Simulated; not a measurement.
# K4HgSn2, a composed functional: a self-consistent calculation at fixed positions

Program: an electronic-structure code (development build), plane waves with its own PAW datasets. The cell is a known structure type with other elements put in, at an estimated volume. It was generated, and needn't be a real material.

## Input

Lengths are in Å, energies in eV and positions fractional. Keys for the starting density, mixing and convergence are left out.

```yaml
crystal:
  lattice:
    - [2.873478, 4.977009, 0.0]
    - [-2.873478, 4.977009, 0.0]
    - [0.0, -3.318003, 9.11277]
  atoms:
    - { symbol: K, position: [0.3891, 0.3891, 0.1673] }
    - { symbol: K, position: [0.6109, 0.6109, 0.8327] }
    - { symbol: Hg, position: [0.0, 0.0, 0.0] }
    - { symbol: Sn, position: [0.0883, 0.0883, 0.2649] }
    - { symbol: Sn, position: [0.9117, 0.9117, 0.7351] }
    - { symbol: K, position: [0.208, 0.208, 0.624] }
    - { symbol: K, position: [0.792, 0.792, 0.376] }
kpoints:
  mp_grid: { grid: [4, 4, 2], shift: [0.0, 0.0, 0.0] }
magnetization:
  spin_polarized: false
scf:
  occupations: { method: cold, width: 0.0191 }
  lower_state_search: "off"
hamiltonian:
  pseudopotentials: { kind: paw }
  xc: { exchange: r2scan, correlation: pbesol }
basis:
  ecutwfc: 500
```

## Result

- Free energy: -32120.5676 eV per cell, -4588.6525 eV per atom (its zero depends on the PAW datasets)
- Energy extrapolated to zero smearing: -32120.5677 eV per cell
- Valence electrons: 84
- k-points at the start of the run: 14
- Spin: not polarised

Electrons near each atom are the smooth valence density's integral over a sphere (radii in Å: K 1.40, Hg 1.40, Sn 1.40). The spheres may overlap, only waves up to 11 Å⁻¹ are summed, and the values aren't ionic charges.

| Atom | Electrons |
|---|---|
| K 1 | 7.86 |
| K 2 | 7.86 |
| Hg 3 | 18.92 |
| Sn 4 | 12.45 |
| Sn 5 | 12.45 |
| K 6 | 7.87 |
| K 7 | 7.87 |

Long-wave Fourier components of the smooth valence density, as its integral over the cell times exp(-iG·r), in electrons:

| h k l | d, Å | Re | Im |
|---|---|---|---|
| 0 0 1 | 9.113 | 12.9 | 0.00 |
| 0 1 0 | 4.896 | 28.9 | 0.00 |
| 1 1 -1 | 4.896 | 28.8 | 0.00 |
| 1 0 0 | 4.896 | 28.9 | 0.00 |
| 0 1 -1 | 4.677 | 16.8 | 0.00 |
| 1 0 -1 | 4.677 | 16.8 | 0.00 |
| 1 1 0 | 4.677 | 16.8 | 0.00 |
| 0 0 2 | 4.556 | -11.9 | 0.00 |
| 0 1 1 | 4.023 | -2.71 | 0.00 |
| 1 0 1 | 4.023 | -2.71 | 0.00 |
| 1 1 -2 | 4.023 | -2.69 | 0.00 |
| 0 1 -2 | 3.680 | 19.1 | 0.00 |
| 1 0 -2 | 3.680 | 19.1 | 0.00 |
| 1 1 1 | 3.680 | 19.1 | 0.00 |

This state isn't known to be the ground state.
